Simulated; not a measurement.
# TaRbF6, r2SCAN: a self-consistent calculation at fixed positions

Program: an electronic-structure code (development build), plane waves with its own PAW datasets. The cell is a known structure type with other elements put in, then strained and with its atoms displaced. It was generated, and needn't be a real material.

## Input

Lengths are in Å, energies in eV and positions fractional. Keys for the starting density, mixing and convergence are left out.

```yaml
crystal:
  lattice:
    - [3.874339, 2.239539, 2.545318]
    - [-3.796987, 2.12373, 2.529937]
    - [-0.061618, -4.487382, 2.642691]
  atoms:
    - { symbol: Ta, position: [0.015815, 0.028244, 0.987592] }
    - { symbol: Rb, position: [0.488901, 0.483852, 0.514388] }
    - { symbol: F, position: [0.698324, 0.77447, 0.132896] }
    - { symbol: F, position: [0.077299, 0.716876, 0.819445] }
    - { symbol: F, position: [0.761162, 0.142995, 0.734985] }
    - { symbol: F, position: [0.305129, 0.217736, 0.909741] }
    - { symbol: F, position: [0.896778, 0.315591, 0.246165] }
    - { symbol: F, position: [0.195211, 0.886872, 0.303667] }
kpoints:
  mp_grid: { grid: [4, 4, 4], shift: [0.0, 0.5, 0.0] }
magnetization:
  spin_polarized: false
scf:
  occupations: { method: fermi_dirac }
  lower_state_search: "off"
hamiltonian:
  pseudopotentials: { kind: paw }
  xc: r2scan
basis:
  ecutwfc: 500
```

## Result

- Free energy: -18089.8629 eV per cell, -2261.2329 eV per atom (its zero depends on the PAW datasets)
- Energy extrapolated to zero smearing: -18089.8629 eV per cell
- Valence electrons: 64
- k-points at the start of the run: 32
- Spin: not polarised

Electrons near each atom are the smooth valence density's integral over a sphere (radii in Å: Ta 1.40, Rb 1.40, F 0.96). The spheres may overlap, only waves up to 11 Å⁻¹ are summed, and the values aren't ionic charges.

| Atom | Electrons |
|---|---|
| Ta 1 | 12.03 |
| Rb 2 | 7.47 |
| F 3 | 6.70 |
| F 4 | 6.81 |
| F 5 | 6.76 |
| F 6 | 6.83 |
| F 7 | 6.70 |
| F 8 | 6.72 |

Long-wave Fourier components of the smooth valence density, as its integral over the cell times exp(-iG·r), in electrons:

| h k l | d, Å | Re | Im |
|---|---|---|---|
| 0 0 1 | 5.125 | 12.9 | -0.57 |
| 1 0 0 | 5.044 | 12.1 | 0.11 |
| 0 1 0 | 4.950 | 10.0 | -2.54 |
| 1 0 -1 | 3.896 | 9.62 | 0.08 |
| 1 -1 0 | 3.834 | 7.94 | -3.13 |
| 0 1 -1 | 3.795 | 6.77 | -0.96 |
| 0 1 1 | 3.365 | 16.0 | 0.56 |
| 1 0 1 | 3.355 | 12.6 | -2.00 |
| 1 1 0 | 3.293 | 12.6 | -1.00 |
| 1 -1 -1 | 3.100 | 7.54 | 0.30 |
| 1 -1 1 | 3.041 | 10.2 | -1.22 |
| 1 1 -1 | 3.024 | 9.26 | -1.85 |
| 1 1 1 | 2.572 | -22.1 | 2.23 |
| 0 0 2 | 2.562 | -6.88 | 5.55 |

This state isn't known to be the ground state.
